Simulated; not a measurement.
# Ag6SiBa, LDA with spin-orbit coupling: a self-consistent calculation at fixed positions

Program: an electronic-structure code (development build), plane waves with its own PAW datasets. The cell is a known structure type with other elements put in, at an estimated volume. It was generated, and needn't be a real material.

## Input

Lengths are in Å, energies in eV and positions fractional. Keys for the starting density, mixing and convergence are left out.

```yaml
crystal:
  lattice:
    - [4.094028, 2.363693, 2.663288]
    - [-4.094028, 2.363693, 2.663288]
    - [0.0, -4.727375, 2.663288]
  atoms:
    - { symbol: Ag, position: [0.2515, 0.9227, 0.2515] }
    - { symbol: Ag, position: [0.2515, 0.2515, 0.9227] }
    - { symbol: Ag, position: [0.9227, 0.2515, 0.2515] }
    - { symbol: Ag, position: [0.7485, 0.0773, 0.7485] }
    - { symbol: Ag, position: [0.0773, 0.7485, 0.7485] }
    - { symbol: Ag, position: [0.7485, 0.7485, 0.0773] }
    - { symbol: Si, position: [0.0, 0.0, 0.0] }
    - { symbol: Ba, position: [0.5, 0.5, 0.5] }
kpoints:
  mp_grid: { grid: [4, 4, 4], shift: [0.5, 0.5, 0.5] }
magnetization:
  noncollinear: true
  spin_orbit: true
scf:
  occupations: { method: fermi_dirac, width: 0.0203 }
hamiltonian:
  pseudopotentials: { kind: paw_fr }
  xc: lda
basis:
  ecutwfc: 420
```

## Result

- Free energy: -51141.7802 eV per cell, -6392.7225 eV per atom (its zero depends on the PAW datasets)
- Energy extrapolated to zero smearing: -51141.7788 eV per cell
- Valence electrons: 128
- k-points at the start of the run: 10
- Spin: spinor wavefunctions, with every site's spin moment under 0.01 μB

Electrons near each atom are the smooth valence density's integral over a sphere (radii in Å: Ag 1.40, Si 1.40, Ba 1.40). The spheres may overlap, only waves up to 11 Å⁻¹ are summed, and the values aren't ionic charges.

| Atom | Electrons |
|---|---|
| Ag 1 | 18.53 |
| Ag 2 | 18.53 |
| Ag 3 | 18.53 |
| Ag 4 | 18.53 |
| Ag 5 | 18.53 |
| Ag 6 | 18.53 |
| Si 7 | 9.78 |
| Ba 8 | 7.49 |

Long-wave Fourier components of the smooth valence density, as its integral over the cell times exp(-iG·r), in electrons:

| h k l | d, Å | Re | Im |
|---|---|---|---|
| 0 0 1 | 5.304 | 24.4 | 0.00 |
| 0 1 0 | 5.304 | 24.4 | 0.00 |
| 1 0 0 | 5.304 | 24.4 | 0.00 |
| 0 1 -1 | 4.094 | 8.99 | 0.00 |
| 1 0 -1 | 4.094 | 8.99 | 0.00 |
| 1 -1 0 | 4.094 | 8.99 | 0.00 |
| 0 1 1 | 3.481 | 3.65 | 0.00 |
| 1 0 1 | 3.481 | 3.65 | 0.00 |
| 1 1 0 | 3.481 | 3.65 | 0.00 |
| 1 -1 1 | 3.241 | 21.1 | 0.00 |
| 1 -1 -1 | 3.241 | 21.1 | 0.00 |
| 1 1 -1 | 3.241 | 21.1 | 0.00 |
| 1 1 1 | 2.663 | -62.8 | 0.00 |
| 0 0 2 | 2.652 | -29.1 | 0.00 |

This state isn't known to be the ground state.
